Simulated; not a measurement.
# Cs2Ni2Cl6, PBEsol: a self-consistent calculation at fixed positions

Program: an electronic-structure code (development build), plane waves with its own PAW datasets. The cell matches entry 1562945 of the Crystallography Open Database, at 1.049 times its volume per atom.

## Input

Lengths are in Å, energies in eV and positions fractional. Keys for the starting density, mixing and convergence are left out.

```yaml
crystal:
  lattice:
    - [7.23271891, 0.0, 0.0]
    - [-3.61635945, 6.26371645, 0.0]
    - [0.0, 0.0, 6.00330402]
  atoms:
    - { symbol: Cs, position: [0.3333, 0.6667, 0.75] }
    - { symbol: Cs, position: [0.6666, 0.3333, 0.25] }
    - { symbol: Ni, position: [0.0, 0.0, 0.0] }
    - { symbol: Ni, position: [0.0, 0.0, 0.5] }
    - { symbol: Cl, position: [0.15432, 0.30864, 0.25] }
    - { symbol: Cl, position: [0.84568, 0.15432, 0.75] }
    - { symbol: Cl, position: [0.69136, 0.84568, 0.25] }
    - { symbol: Cl, position: [0.84568, 0.69136, 0.75] }
    - { symbol: Cl, position: [0.15432, 0.84568, 0.25] }
    - { symbol: Cl, position: [0.30864, 0.15432, 0.75] }
kpoints:
  mp_grid: { grid: [3, 3, 3], shift: [0.0, 0.0, 0.0] }
magnetization:
  spin_polarized: false
scf:
  occupations: { method: fermi_dirac }
  lower_state_search: "off"
hamiltonian:
  pseudopotentials: { kind: paw }
  xc: pbesol
basis:
  ecutwfc: 420
```

## Result

- Free energy: -29157.2349 eV per cell, -2915.7235 eV per atom (its zero depends on the PAW datasets)
- Energy extrapolated to zero smearing: -29157.0176 eV per cell
- Valence electrons: 96
- k-points at the start of the run: 8
- Spin: not polarised

Electrons near each atom are the smooth valence density's integral over a sphere (radii in Å: Cs 1.40, Ni 1.38, Cl 1.28). The spheres may overlap, only waves up to 11 Å⁻¹ are summed, and the values aren't ionic charges.

| Atom | Electrons |
|---|---|
| Cs 1 | 6.69 |
| Cs 2 | 6.69 |
| Ni 3 | 17.31 |
| Ni 4 | 17.31 |
| Cl 5 | 6.18 |
| Cl 6 | 6.18 |
| Cl 7 | 6.18 |
| Cl 8 | 6.18 |
| Cl 9 | 6.18 |
| Cl 10 | 6.18 |

Long-wave Fourier components of the smooth valence density, as its integral over the cell times exp(-iG·r), in electrons:

| h k l | d, Å | Re | Im |
|---|---|---|---|
| 1 0 0 | 6.264 | 35.8 | 0.00 |
| 1 -1 0 | 6.264 | 35.8 | 0.00 |
| 0 1 0 | 6.264 | 35.8 | 0.00 |
| 1 0 1 | 4.334 | 1.60 | 0.00 |
| 1 0 -1 | 4.334 | -1.60 | 0.00 |
| 1 -1 1 | 4.334 | -1.60 | 0.00 |
| 1 -1 -1 | 4.334 | 1.60 | 0.00 |
| 0 1 1 | 4.334 | -1.60 | 0.00 |
| 0 1 -1 | 4.334 | 1.60 | 0.00 |
| 2 -1 0 | 3.616 | 28.9 | 0.01 |
| 1 1 0 | 3.616 | 28.9 | 0.00 |
| 1 -2 0 | 3.616 | 28.9 | 0.00 |
| 2 0 0 | 3.132 | 13.4 | 0.00 |
| 2 -2 0 | 3.132 | 13.4 | 0.00 |

This state isn't known to be the ground state.
